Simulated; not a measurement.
# La6Sb2O6, PBE: a self-consistent calculation at fixed positions

Program: an electronic-structure code (development build), plane waves with its own PAW datasets. The cell is strained, with displaced atoms. It was generated, and needn't be a real material.

## Input

Lengths are in Å, energies in eV and positions fractional. Keys for the starting density, mixing and convergence are left out.

```yaml
crystal:
  lattice:
    - [-0.116841, 4.226601, 0.031455]
    - [6.930351, -2.310493, -0.260079]
    - [-0.696661, 2.059508, -11.275017]
  atoms:
    - { symbol: La, position: [0.615659, 0.766732, 0.560084] }
    - { symbol: La, position: [0.397989, 0.21755, 0.428382] }
    - { symbol: La, position: [0.59906, 0.369378, 0.103085] }
    - { symbol: La, position: [0.370265, 0.641931, 0.90709] }
    - { symbol: La, position: [0.180774, 0.120902, 0.787504] }
    - { symbol: La, position: [0.825683, 0.902821, 0.204081] }
    - { symbol: Sb, position: [0.125194, 0.569783, 0.324287] }
    - { symbol: Sb, position: [0.909878, 0.458304, 0.680824] }
    - { symbol: O, position: [0.157154, 0.954809, 0.575704] }
    - { symbol: O, position: [0.806715, 0.012452, 0.414095] }
    - { symbol: O, position: [0.418507, 0.071172, 0.219575] }
    - { symbol: O, position: [0.56845, 0.915588, 0.800278] }
    - { symbol: O, position: [0.173052, 0.324081, 0.994334] }
    - { symbol: O, position: [0.883235, 0.689974, 0.014442] }
kpoints:
  mp_grid: { grid: [5, 3, 2], shift: [0.0, 0.0, 0.5] }
magnetization:
  spin_polarized: false
scf:
  occupations: { method: fermi_dirac }
  lower_state_search: "off"
hamiltonian:
  pseudopotentials: { kind: paw }
  xc: pbe
basis:
  ecutwfc: 420
```

## Result

- Free energy: -53897.0301 eV per cell, -3849.7879 eV per atom (its zero depends on the PAW datasets)
- Energy extrapolated to zero smearing: -53897.0237 eV per cell
- Valence electrons: 132
- k-points at the start of the run: 15
- Spin: not polarised

Electrons near each atom are the smooth valence density's integral over a sphere (radii in Å: La 1.40, Sb 1.40, O 0.95). The spheres may overlap, only waves up to 11 Å⁻¹ are summed, and the values aren't ionic charges.

| Atom | Electrons |
|---|---|
| La 1 | 8.23 |
| La 2 | 8.14 |
| La 3 | 8.25 |
| La 4 | 8.31 |
| La 5 | 8.11 |
| La 6 | 8.21 |
| Sb 7 | 13.20 |
| Sb 8 | 13.22 |
| O 9 | 5.63 |
| O 10 | 5.62 |
| O 11 | 5.65 |
| O 12 | 5.62 |
| O 13 | 5.64 |
| O 14 | 5.64 |

Long-wave Fourier components of the smooth valence density, as its integral over the cell times exp(-iG·r), in electrons:

| h k l | d, Å | Re | Im |
|---|---|---|---|
| 0 0 1 | 11.306 | -5.05 | -1.69 |
| 0 1 0 | 6.867 | -3.81 | 3.64 |
| 0 1 -1 | 5.925 | -8.11 | 0.83 |
| 0 1 1 | 5.814 | -10.2 | -3.36 |
| 0 0 2 | 5.653 | -6.51 | 1.24 |
| 0 1 -2 | 4.411 | -2.14 | 0.06 |
| 0 1 2 | 4.319 | -5.31 | 4.18 |
| 1 -1 0 | 4.039 | -2.34 | -0.06 |
| 1 -1 1 | 4.031 | 3.25 | -0.17 |
| 1 0 0 | 3.924 | 6.00 | -3.37 |
| 1 0 1 | 3.901 | -5.36 | 1.07 |
| 0 0 3 | 3.769 | 8.84 | -1.19 |
| 1 -1 -1 | 3.610 | 10.1 | 1.09 |
| 1 -1 2 | 3.595 | -0.95 | -3.25 |

This state isn't known to be the ground state.
